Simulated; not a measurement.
# Ti4O12Sr4, PBE +U: a self-consistent calculation at fixed positions

Program: an electronic-structure code (development build), plane waves with its own PAW datasets. The cell is a crystal's, with a point defect. It was generated, and needn't be a real material.

## Input

Lengths are in Å, energies in eV and positions fractional. Keys for the starting density, mixing and convergence are left out.

```yaml
crystal:
  lattice:
    - [3.89953909, 3.89953909, 0.0]
    - [-3.89953909, 3.89953909, 0.0]
    - [0.0, 0.0, 7.79907819]
  atoms:
    - { symbol: Ti, position: [0.0, 0.0, 0.0], spin: 1.0 }
    - { symbol: Ti, position: [0.0, 0.0, 0.5] }
    - { symbol: Ti, position: [0.5, 0.5, 0.0] }
    - { symbol: Ti, position: [0.5, 0.5, 0.5] }
    - { symbol: O, position: [0.266450793, 0.733549207, 0.0] }
    - { symbol: O, position: [0.25, 0.75, 0.5] }
    - { symbol: O, position: [0.733549207, 0.266450793, 0.0] }
    - { symbol: O, position: [0.75, 0.25, 0.5] }
    - { symbol: O, position: [0.266450793, 0.266450793, 0.0] }
    - { symbol: O, position: [0.25, 0.25, 0.5] }
    - { symbol: O, position: [0.733549207, 0.733549207, 0.0] }
    - { symbol: O, position: [0.75, 0.75, 0.5] }
    - { symbol: O, position: [0.0, 0.0, 0.266450793] }
    - { symbol: O, position: [0.0, 0.0, 0.733549207] }
    - { symbol: O, position: [0.5, 0.5, 0.25] }
    - { symbol: O, position: [0.5, 0.5, 0.75] }
    - { symbol: Sr, position: [0.5, 0.0, 0.25] }
    - { symbol: Sr, position: [0.5, 0.0, 0.75] }
    - { symbol: Sr, position: [0.0, 0.5, 0.25] }
    - { symbol: Sr, position: [0.0, 0.5, 0.75] }
kpoints:
  mp_grid: { grid: [3, 3, 3], shift: [0.5, 0.5, 0.0] }
magnetization:
  spin_polarized: true
scf:
  occupations: { method: fermi_dirac }
hamiltonian:
  pseudopotentials: { kind: paw }
  xc: pbe
  hubbard:
    projectors: all-electron-ortho-atomic
    sites: [{ species: Ti, l: d, u_eff: 4.22 }]
basis:
  ecutwfc: 420
total_charge: -1
```

## Result

- Free energy: -30989.4274 eV per cell, -1549.4714 eV per atom (its zero depends on the PAW datasets)
- Energy extrapolated to zero smearing: -30989.4274 eV per cell
- Valence electrons: 161
- k-points at the start of the run: 14 (the crystal's symmetry wasn't imposed)
- Spin: collinear
- Total spin moment of the cell: about 1.0 μB

Electrons near each atom are the smooth valence density's integral over a sphere (radii in Å: Ti 1.40, O 0.95, Sr 1.40). The spheres may overlap, only waves up to 11 Å⁻¹ are summed, and the values aren't ionic charges. The spin moments are the program's own, from other spheres that don't overlap.

| Atom | Electrons | Spin moment, μB |
|---|---|---|
| Ti 1 | 11.32 | 0.70 |
| Ti 2 | 12.57 | 0.02 |
| Ti 3 | 13.08 | 0.01 |
| Ti 4 | 12.06 | 0.01 |
| O 5 | 5.81 | -0.01 |
| O 6 | 5.79 | 0.00 |
| O 7 | 5.81 | -0.01 |
| O 8 | 5.79 | 0.00 |
| O 9 | 5.81 | -0.01 |
| O 10 | 5.79 | 0.00 |
| O 11 | 5.81 | -0.01 |
| O 12 | 5.79 | 0.00 |
| O 13 | 5.80 | 0.00 |
| O 14 | 5.80 | 0.00 |
| O 15 | 5.79 | 0.00 |
| O 16 | 5.79 | 0.00 |
| Sr 17 | 8.10 | 0.00 |
| Sr 18 | 8.10 | 0.00 |
| Sr 19 | 8.09 | 0.00 |
| Sr 20 | 8.09 | 0.00 |

Long-wave Fourier components of the smooth valence density, as its integral over the cell times exp(-iG·r), in electrons:

| h k l | d, Å | Re | Im |
|---|---|---|---|
| 0 0 1 | 7.799 | -1.13 | 0.00 |
| 0 1 0 | 5.515 | -2.32 | 0.00 |
| 1 0 0 | 5.515 | -2.28 | 0.00 |
| 0 1 1 | 4.503 | -3.34 | 0.00 |
| 0 1 -1 | 4.503 | -3.34 | 0.00 |
| 1 0 1 | 4.503 | -3.30 | 0.00 |
| 1 0 -1 | 4.503 | -3.30 | 0.00 |
| 0 0 2 | 3.900 | 30.7 | 0.00 |
| 1 1 0 | 3.900 | 30.7 | 0.00 |
| 1 -1 0 | 3.900 | 30.7 | 0.00 |
| 1 1 1 | 3.488 | -0.71 | 0.00 |
| 1 1 -1 | 3.488 | -0.71 | 0.00 |
| 1 -1 1 | 3.488 | -0.71 | 0.00 |
| 1 -1 -1 | 3.488 | -0.71 | 0.00 |

This state isn't known to be the ground state.
